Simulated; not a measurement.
# Ag2S6Ta2, r2SCAN: a self-consistent calculation at fixed positions

Program: an electronic-structure code (development build), plane waves with its own PAW datasets. The cell is strained, with displaced atoms. It was generated, and needn't be a real material.

## Input

Lengths are in Å, energies in eV and positions fractional. Keys for the starting density, mixing and convergence are left out.

```yaml
crystal:
  lattice:
    - [3.353293, -0.072916, 0.068877]
    - [1.828514, -6.915706, -0.079099]
    - [-0.158111, -0.125136, -7.585582]
  atoms:
    - { symbol: Ag, position: [0.007166, 0.997196, 0.750238] }
    - { symbol: Ag, position: [0.004198, 0.989567, 0.255063] }
    - { symbol: S, position: [0.882367, 0.214933, 0.00935] }
    - { symbol: S, position: [0.10091, 0.777833, 0.500648] }
    - { symbol: S, position: [0.680392, 0.652637, 0.836721] }
    - { symbol: S, position: [0.346592, 0.352825, 0.338144] }
    - { symbol: Ta, position: [0.248966, 0.473856, 0.00557] }
    - { symbol: Ta, position: [0.74947, 0.525896, 0.502347] }
    - { symbol: S, position: [0.675976, 0.664841, 0.185964] }
    - { symbol: S, position: [0.326722, 0.336144, 0.685174] }
kpoints:
  mp_grid: { grid: [6, 3, 3], shift: [0.5, 0.0, 0.5] }
magnetization:
  spin_polarized: false
scf:
  occupations: { method: fermi_dirac }
  lower_state_search: "off"
hamiltonian:
  pseudopotentials: { kind: paw }
  xc: r2scan
basis:
  ecutwfc: 500
```

## Result

- Free energy: -40538.3802 eV per cell, -4053.8380 eV per atom (its zero depends on the PAW datasets)
- Energy extrapolated to zero smearing: -40538.3719 eV per cell
- Valence electrons: 100
- k-points at the start of the run: 27
- Spin: not polarised

Electrons near each atom are the smooth valence density's integral over a sphere (radii in Å: Ag 1.40, S 1.32, Ta 1.40). The spheres may overlap, only waves up to 11 Å⁻¹ are summed, and the values aren't ionic charges.

| Atom | Electrons |
|---|---|
| Ag 1 | 18.01 |
| Ag 2 | 18.15 |
| S 3 | 5.62 |
| S 4 | 5.70 |
| S 5 | 5.60 |
| S 6 | 5.58 |
| Ta 7 | 11.39 |
| Ta 8 | 11.45 |
| S 9 | 5.52 |
| S 10 | 5.53 |

Long-wave Fourier components of the smooth valence density, as its integral over the cell times exp(-iG·r), in electrons:

| h k l | d, Å | Re | Im |
|---|---|---|---|
| 0 0 1 | 7.577 | -0.61 | -0.50 |
| 0 1 0 | 6.871 | 3.53 | 1.58 |
| 0 1 1 | 5.179 | 1.16 | -5.02 |
| 0 1 -1 | 5.005 | -1.49 | -5.45 |
| 0 0 2 | 3.789 | -13.8 | 0.91 |
| 0 2 0 | 3.436 | 30.7 | 2.11 |
| 0 1 2 | 3.367 | -37.1 | -0.62 |
| 1 1 0 | 3.288 | 23.5 | 0.79 |
| 0 1 -2 | 3.271 | -35.4 | -1.73 |
| 1 0 0 | 3.220 | 25.5 | -0.43 |
| 0 2 1 | 3.170 | 0.88 | -2.60 |
| 0 2 -1 | 3.089 | -1.67 | -2.42 |
| 1 1 -1 | 3.053 | -1.54 | 5.74 |
| 1 0 -1 | 3.017 | -0.72 | -5.67 |

This state isn't known to be the ground state.
